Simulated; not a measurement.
# Cr4O4Br4, PBE +U: a self-consistent calculation at fixed positions

Program: an electronic-structure code (development build), plane waves with its own PAW datasets. The cell matches entry 1534386 of the Crystallography Open Database, at 1.043 times its volume per atom.

## Input

Lengths are in Å, energies in eV and positions fractional. Keys for the starting density, mixing and convergence are left out.

```yaml
crystal:
  lattice:
    - [7.83550644, 0.0, 0.0]
    - [0.0, 3.27780958, 0.0]
    - [0.0, 0.0, 8.4784926]
  atoms:
    - { symbol: Cr, position: [0.125, 0.25, 0.102] }
    - { symbol: Cr, position: [0.625, 0.25, 0.102] }
    - { symbol: Cr, position: [0.375, 0.75, 0.898] }
    - { symbol: Cr, position: [0.875, 0.75, 0.898] }
    - { symbol: O, position: [0.125, 0.75, 0.965] }
    - { symbol: O, position: [0.625, 0.75, 0.965] }
    - { symbol: O, position: [0.375, 0.25, 0.035] }
    - { symbol: O, position: [0.875, 0.25, 0.035] }
    - { symbol: Br, position: [0.125, 0.75, 0.32] }
    - { symbol: Br, position: [0.625, 0.75, 0.32] }
    - { symbol: Br, position: [0.375, 0.25, 0.68] }
    - { symbol: Br, position: [0.875, 0.25, 0.68] }
kpoints:
  mp_grid: { grid: [3, 6, 2], shift: [0.5, 0.5, 0.5] }
magnetization:
  spin_polarized: true
scf:
  occupations: { method: gaussian, width: 0.1114 }
hamiltonian:
  pseudopotentials: { kind: paw }
  xc: pbe
  hubbard:
    projectors: all-electron-ortho-atomic
    sites: [{ species: Cr, l: d, u_eff: 5.81 }]
basis:
  ecutwfc: 420
```

## Result

- Free energy: -26907.3742 eV per cell, -2242.2812 eV per atom (its zero depends on the PAW datasets)
- Energy extrapolated to zero smearing: -26907.3742 eV per cell
- Valence electrons: 108
- k-points at the start of the run: 6
- Spin: collinear
- Total spin moment of the cell: about 12.0 μB

Electrons near each atom are the smooth valence density's integral over a sphere (radii in Å: Cr 1.40, O 0.95, Br 1.40). The spheres may overlap, only waves up to 11 Å⁻¹ are summed, and the values aren't ionic charges. The spin moments are the program's own, from other spheres that don't overlap.

| Atom | Electrons | Spin moment, μB |
|---|---|---|
| Cr 1 | 13.60 | 2.61 |
| Cr 2 | 13.60 | 2.61 |
| Cr 3 | 13.60 | 2.61 |
| Cr 4 | 13.60 | 2.61 |
| O 5 | 5.76 | -0.12 |
| O 6 | 5.76 | -0.12 |
| O 7 | 5.76 | -0.12 |
| O 8 | 5.76 | -0.12 |
| Br 9 | 6.17 | -0.09 |
| Br 10 | 6.17 | -0.09 |
| Br 11 | 6.17 | -0.09 |
| Br 12 | 6.17 | -0.09 |

Long-wave Fourier components of the smooth valence density, as its integral over the cell times exp(-iG·r), in electrons:

| h k l | d, Å | Re | Im |
|---|---|---|---|
| 0 0 1 | 8.479 | 53.8 | 0.00 |
| 0 0 2 | 4.239 | 19.8 | 0.00 |
| 2 0 1 | 3.556 | -33.4 | 0.00 |
| 2 0 -1 | 3.556 | 33.4 | 0.00 |
| 0 1 1 | 3.057 | -15.5 | 0.00 |
| 0 1 -1 | 3.057 | 15.5 | 0.00 |
| 2 0 2 | 2.877 | -19.2 | 0.00 |
| 2 0 -2 | 2.877 | 19.2 | 0.00 |
| 0 0 3 | 2.826 | 11.3 | 0.00 |
| 0 1 2 | 2.593 | -45.3 | 0.00 |
| 0 1 -2 | 2.593 | 45.3 | 0.00 |
| 2 1 0 | 2.514 | -9.31 | 0.00 |
| 2 -1 0 | 2.514 | 9.31 | 0.00 |
| 2 1 1 | 2.410 | -13.3 | 0.00 |

This state isn't known to be the ground state.
